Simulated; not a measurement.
# O6Ba2SbBi, a composed functional: a self-consistent calculation at fixed positions

Program: an electronic-structure code (development build), plane waves with its own PAW datasets. The cell is strained, with displaced atoms. It was generated, and needn't be a real material.

## Input

Lengths are in Å, energies in eV and positions fractional. Keys for the starting density, mixing and convergence are left out.

```yaml
crystal:
  lattice:
    - [6.439293, -0.076155, 0.028566]
    - [3.136238, 5.374551, 0.022946]
    - [3.20374, 1.768028, 4.79679]
  atoms:
    - { symbol: O, position: [0.230876, 0.273949, 0.749289] }
    - { symbol: O, position: [0.728287, 0.215837, 0.325307] }
    - { symbol: O, position: [0.319887, 0.718541, 0.219529] }
    - { symbol: O, position: [0.794046, 0.686151, 0.268658] }
    - { symbol: O, position: [0.279332, 0.754933, 0.711555] }
    - { symbol: O, position: [0.695038, 0.260217, 0.784763] }
    - { symbol: Ba, position: [0.24038, 0.269652, 0.244954] }
    - { symbol: Ba, position: [0.748193, 0.743597, 0.739158] }
    - { symbol: Sb, position: [0.500941, 0.504466, 0.522858] }
    - { symbol: Bi, position: [0.030192, 0.006366, 0.96304] }
kpoints:
  mp_grid: { grid: [4, 4, 4], shift: [0.5, 0.0, 0.5] }
magnetization:
  spin_polarized: false
scf:
  occupations: { method: fermi_dirac, width: 0.0304 }
  lower_state_search: "off"
hamiltonian:
  pseudopotentials: { kind: paw }
  xc: { exchange: { b88: 0.76, rpbe: 0.24 }, correlation: pbesol }
basis:
  ecutwfc: 420
```

## Result

- Free energy: -34348.3097 eV per cell, -3434.8310 eV per atom (its zero depends on the PAW datasets)
- Energy extrapolated to zero smearing: -34348.3097 eV per cell
- Valence electrons: 86
- k-points at the start of the run: 32
- Spin: not polarised

Electrons near each atom are the smooth valence density's integral over a sphere (radii in Å: O 0.95, Ba 1.40, Sb 1.40, Bi 1.40). The spheres may overlap, only waves up to 11 Å⁻¹ are summed, and the values aren't ionic charges.

| Atom | Electrons |
|---|---|
| O 1 | 5.69 |
| O 2 | 5.60 |
| O 3 | 5.60 |
| O 4 | 5.63 |
| O 5 | 5.75 |
| O 6 | 5.66 |
| Ba 7 | 7.35 |
| Ba 8 | 7.35 |
| Sb 9 | 13.48 |
| Bi 10 | 12.81 |

Long-wave Fourier components of the smooth valence density, as the integral over the cell of the density times exp(-iG·r), in electrons:

| h k l | d, Å | Re | Im |
|---|---|---|---|
| 1 0 0 | 5.207 | -4.13 | -1.87 |
| 1 1 1 | 5.121 | -0.84 | 2.12 |
| 0 1 0 | 5.059 | -4.57 | -0.46 |
| 0 0 1 | 4.779 | -3.07 | 4.47 |
| 1 0 1 | 4.424 | 20.3 | -4.45 |
| 1 1 0 | 4.333 | 19.8 | -2.26 |
| 0 1 1 | 4.324 | 20.0 | 1.56 |
| 2 1 1 | 3.219 | 16.5 | -2.10 |
| 1 -1 0 | 3.184 | 15.6 | -0.14 |
| 1 2 1 | 3.111 | 15.2 | -2.87 |
| 1 0 -1 | 3.012 | 13.4 | -2.88 |
| 1 1 2 | 3.007 | 14.7 | 0.55 |
| 0 1 -1 | 2.986 | 13.3 | -2.32 |
| 2 0 1 | 2.751 | 7.59 | -1.18 |

This state isn't known to be the ground state.
